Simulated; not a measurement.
# Rb3Tb, PBE: a self-consistent calculation at fixed positions

Program: an electronic-structure code (development build), plane waves with its own PAW datasets. The cell is a known structure type with other elements put in, then strained and with its atoms displaced. It was generated, and needn't be a real material.

## Input

Lengths are in Å, energies in eV and positions fractional. Keys for the starting density, mixing and convergence are left out.

```yaml
crystal:
  lattice:
    - [5.149276, 0.027134, 0.052433]
    - [0.027134, 5.184292, -0.082311]
    - [0.052433, -0.082311, 5.200821]
  atoms:
    - { symbol: Rb, position: [0.000462, 0.487989, 0.504409] }
    - { symbol: Rb, position: [0.495525, 0.987003, 0.507367] }
    - { symbol: Rb, position: [0.507531, 0.480587, 0.985791] }
    - { symbol: Tb, position: [0.001844, 0.001765, 0.996584], spin: 6.0 }
kpoints:
  mp_grid: { grid: [4, 4, 4], shift: [0.0, 0.5, 0.5] }
magnetization:
  spin_polarized: true
scf:
  occupations: { method: fermi_dirac }
hamiltonian:
  pseudopotentials: { kind: paw }
  xc: pbe
basis:
  ecutwfc: 420
```

## Result

- Free energy: -19741.1126 eV per cell, -4935.2782 eV per atom (its zero depends on the PAW datasets)
- Energy extrapolated to zero smearing: -19740.9648 eV per cell
- Valence electrons: 46
- k-points at the start of the run: 32
- Spin: collinear
- Total spin moment of the cell: about 6.3 μB

Electrons near each atom are the smooth valence density's integral over a sphere (radii in Å: Rb 1.40, Tb 1.40). The spheres may overlap, only waves up to 11 Å⁻¹ are summed, and the values aren't ionic charges. The spin moments are the program's own, from other spheres that don't overlap.

| Atom | Electrons | Spin moment, μB |
|---|---|---|
| Rb 1 | 7.55 | 0.02 |
| Rb 2 | 7.55 | 0.02 |
| Rb 3 | 7.55 | 0.02 |
| Tb 4 | 16.82 | 5.92 |

Long-wave Fourier components of the smooth valence density, as its integral over the cell times exp(-iG·r), in electrons:

| h k l | d, Å | Re | Im |
|---|---|---|---|
| 0 0 1 | 5.198 | 9.03 | 1.39 |
| 0 1 0 | 5.182 | 9.08 | -0.92 |
| 1 0 0 | 5.148 | 9.03 | -0.07 |
| 0 1 -1 | 3.730 | 8.07 | -0.73 |
| 1 0 1 | 3.696 | 8.04 | -0.02 |
| 1 1 0 | 3.672 | 8.03 | -0.85 |
| 1 -1 0 | 3.632 | 7.92 | -0.18 |
| 1 0 -1 | 3.621 | 7.99 | 0.49 |
| 0 1 1 | 3.613 | 8.06 | -0.86 |
| 1 -1 1 | 3.030 | 23.9 | -0.92 |
| 1 1 -1 | 3.011 | 23.8 | 0.46 |
| 1 1 1 | 2.988 | 23.6 | 1.09 |
| 1 -1 -1 | 2.927 | 23.1 | -1.50 |
| 0 0 2 | 2.599 | 20.4 | 0.55 |

This state isn't known to be the ground state. An open f shell has many self-consistent states, and a run often ends in a higher one.
